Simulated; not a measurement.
# Cm2O4, PBE +U: a self-consistent calculation at fixed positions

Program: an electronic-structure code (development build), plane waves with its own PAW datasets. The cell is a known structure type with other elements put in, at an estimated volume. It was generated, and needn't be a real material.

## Input

Lengths are in Å, energies in eV and positions fractional. Keys for the starting density, mixing and convergence are left out.

```yaml
crystal:
  lattice:
    - [2.68164263, 2.68164263, 0.0]
    - [-2.68164263, 2.68164263, 0.0]
    - [0.0, 0.0, 5.36328527]
  atoms:
    - { symbol: Cm, position: [0.0, 0.0, 0.0], spin: 6.0 }
    - { symbol: Cm, position: [0.5, 0.5, 0.5], spin: 6.0 }
    - { symbol: O, position: [0.5, 0.0, 0.25] }
    - { symbol: O, position: [0.0, 0.5, 0.75] }
    - { symbol: O, position: [0.5, 0.0, 0.75] }
    - { symbol: O, position: [0.0, 0.5, 0.25] }
kpoints:
  mp_grid: { grid: [5, 5, 4], shift: [0.0, 0.0, 0.5] }
magnetization:
  spin_polarized: true
scf:
  occupations: { method: fermi_dirac, width: 0.0159 }
hamiltonian:
  pseudopotentials: { kind: paw }
  xc: pbe
  hubbard:
    projectors: all-electron-ortho-atomic
    sites: [{ species: Cm, l: f, u_eff: 4.09 }]
basis:
  ecutwfc: 420
```

## Result

- Free energy: -34662.7952 eV per cell, -5777.1325 eV per atom (its zero depends on the PAW datasets)
- Energy extrapolated to zero smearing: -34662.7927 eV per cell
- Valence electrons: 60
- k-points at the start of the run: 12
- Spin: collinear
- Total spin moment of the cell: about 12.0 μB

Electrons near each atom are the smooth valence density's integral over a sphere (radii in Å: Cm 1.40, O 0.95). The spheres may overlap, only waves up to 11 Å⁻¹ are summed, and the values aren't ionic charges. The spin moments are the program's own, from other spheres that don't overlap.

| Atom | Electrons | Spin moment, μB |
|---|---|---|
| Cm 1 | 15.52 | 6.09 |
| Cm 2 | 15.52 | 6.09 |
| O 3 | 5.69 | -0.30 |
| O 4 | 5.69 | -0.30 |
| O 5 | 5.69 | -0.30 |
| O 6 | 5.69 | -0.30 |

Long-wave Fourier components of the smooth valence density, as its integral over the cell times exp(-iG·r), in electrons:

| h k l | d, Å | Re | Im |
|---|---|---|---|
| 0 1 1 | 3.096 | 19.8 | 0.00 |
| 0 1 -1 | 3.096 | 19.8 | 0.00 |
| 1 0 1 | 3.096 | 19.8 | 0.00 |
| 1 0 -1 | 3.096 | 19.8 | 0.00 |
| 0 0 2 | 2.682 | 0.17 | 0.00 |
| 1 1 0 | 2.682 | 0.18 | 0.00 |
| 1 -1 0 | 2.682 | 0.18 | 0.00 |
| 1 1 2 | 1.896 | 21.0 | 0.00 |
| 1 1 -2 | 1.896 | 21.0 | 0.00 |
| 1 -1 2 | 1.896 | 21.0 | 0.00 |
| 1 -1 -2 | 1.896 | 21.0 | 0.00 |
| 0 2 0 | 1.896 | 21.0 | 0.00 |
| 2 0 0 | 1.896 | 21.0 | 0.00 |
| 0 1 3 | 1.617 | 6.69 | 0.00 |

This state isn't known to be the ground state. An open f shell has many self-consistent states, and a run often ends in a higher one.
